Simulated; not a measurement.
# Cl2B2Te2H10, PBE: a self-consistent calculation at fixed positions

Program: an electronic-structure code (development build), plane waves with its own PAW datasets. The cell is a known structure type with other elements put in, at an estimated volume. It was generated, and needn't be a real material.

## Input

Lengths are in Å, energies in eV and positions fractional. Keys for the starting density, mixing and convergence are left out.

```yaml
crystal:
  lattice:
    - [3.715643, 3.28335, 0.0]
    - [3.715643, -3.28335, 0.0]
    - [0.0, 0.0, -9.192383]
  atoms:
    - { symbol: Cl, position: [0.65433, 0.34567, 0.15496] }
    - { symbol: Cl, position: [0.34567, 0.65433, 0.65496] }
    - { symbol: B, position: [0.8555, 0.1445, 0.9748] }
    - { symbol: B, position: [0.1445, 0.8555, 0.4748] }
    - { symbol: Te, position: [0.1028, 0.8972, 0.0465] }
    - { symbol: Te, position: [0.8972, 0.1028, 0.5465] }
    - { symbol: H, position: [0.97, 0.316, 0.908] }
    - { symbol: H, position: [0.03, 0.684, 0.408] }
    - { symbol: H, position: [0.684, 0.03, 0.908] }
    - { symbol: H, position: [0.316, 0.97, 0.408] }
    - { symbol: H, position: [0.212899, 0.787101, 0.951919] }
    - { symbol: H, position: [0.787101, 0.212899, 0.451919] }
    - { symbol: H, position: [0.011496, 0.7436, 0.116048] }
    - { symbol: H, position: [0.988504, 0.2564, 0.616048] }
    - { symbol: H, position: [0.2564, 0.988504, 0.116048] }
    - { symbol: H, position: [0.7436, 0.011496, 0.616048] }
kpoints:
  mp_grid: { grid: [4, 4, 2], shift: [0.0, 0.0, 0.0] }
magnetization:
  spin_polarized: false
scf:
  occupations: { method: fermi_dirac }
  lower_state_search: "off"
hamiltonian:
  pseudopotentials: { kind: paw }
  xc: pbe
basis:
  ecutwfc: 420
```

## Result

- Free energy: -16541.6309 eV per cell, -1033.8519 eV per atom (its zero depends on the PAW datasets)
- Energy extrapolated to zero smearing: -16541.5308 eV per cell
- Valence electrons: 62
- k-points at the start of the run: 14
- Spin: not polarised

Electrons near each atom are the smooth valence density's integral over a sphere (radii in Å: Cl 1.28, B 1.15, Te 1.40, H 0.66). The spheres may overlap, only waves up to 11 Å⁻¹ are summed, and the values aren't ionic charges.

| Atom | Electrons |
|---|---|
| Cl 1 | 6.21 |
| Cl 2 | 6.21 |
| B 3 | 3.81 |
| B 4 | 3.81 |
| Te 5 | 16.26 |
| Te 6 | 16.26 |
| H 7 | 0.75 |
| H 8 | 0.75 |
| H 9 | 0.75 |
| H 10 | 0.75 |
| H 11 | 1.35 |
| H 12 | 1.35 |
| H 13 | 1.35 |
| H 14 | 1.35 |
| H 15 | 1.35 |
| H 16 | 1.35 |

Long-wave Fourier components of the smooth valence density, as its integral over the cell times exp(-iG·r), in electrons:

| h k l | d, Å | Re | Im |
|---|---|---|---|
| 0 1 0 | 4.921 | 19.6 | 0.00 |
| 1 0 0 | 4.921 | 19.6 | 0.00 |
| 0 0 2 | 4.596 | 23.6 | -20.9 |
| 0 1 1 | 4.338 | -0.66 | 6.71 |
| 0 1 -1 | 4.338 | 0.66 | 6.71 |
| 1 0 1 | 4.338 | 0.66 | -6.71 |
| 1 0 -1 | 4.338 | -0.66 | -6.71 |
| 1 1 0 | 3.716 | 35.7 | 0.00 |
| 0 1 2 | 3.359 | 18.1 | -4.37 |
| 0 1 -2 | 3.359 | 18.1 | 4.37 |
| 1 0 2 | 3.359 | 18.1 | -4.37 |
| 1 0 -2 | 3.359 | 18.1 | 4.37 |
| 1 -1 0 | 3.283 | -1.13 | 0.00 |
| 1 -1 1 | 3.092 | -14.4 | -19.1 |

This state isn't known to be the ground state.
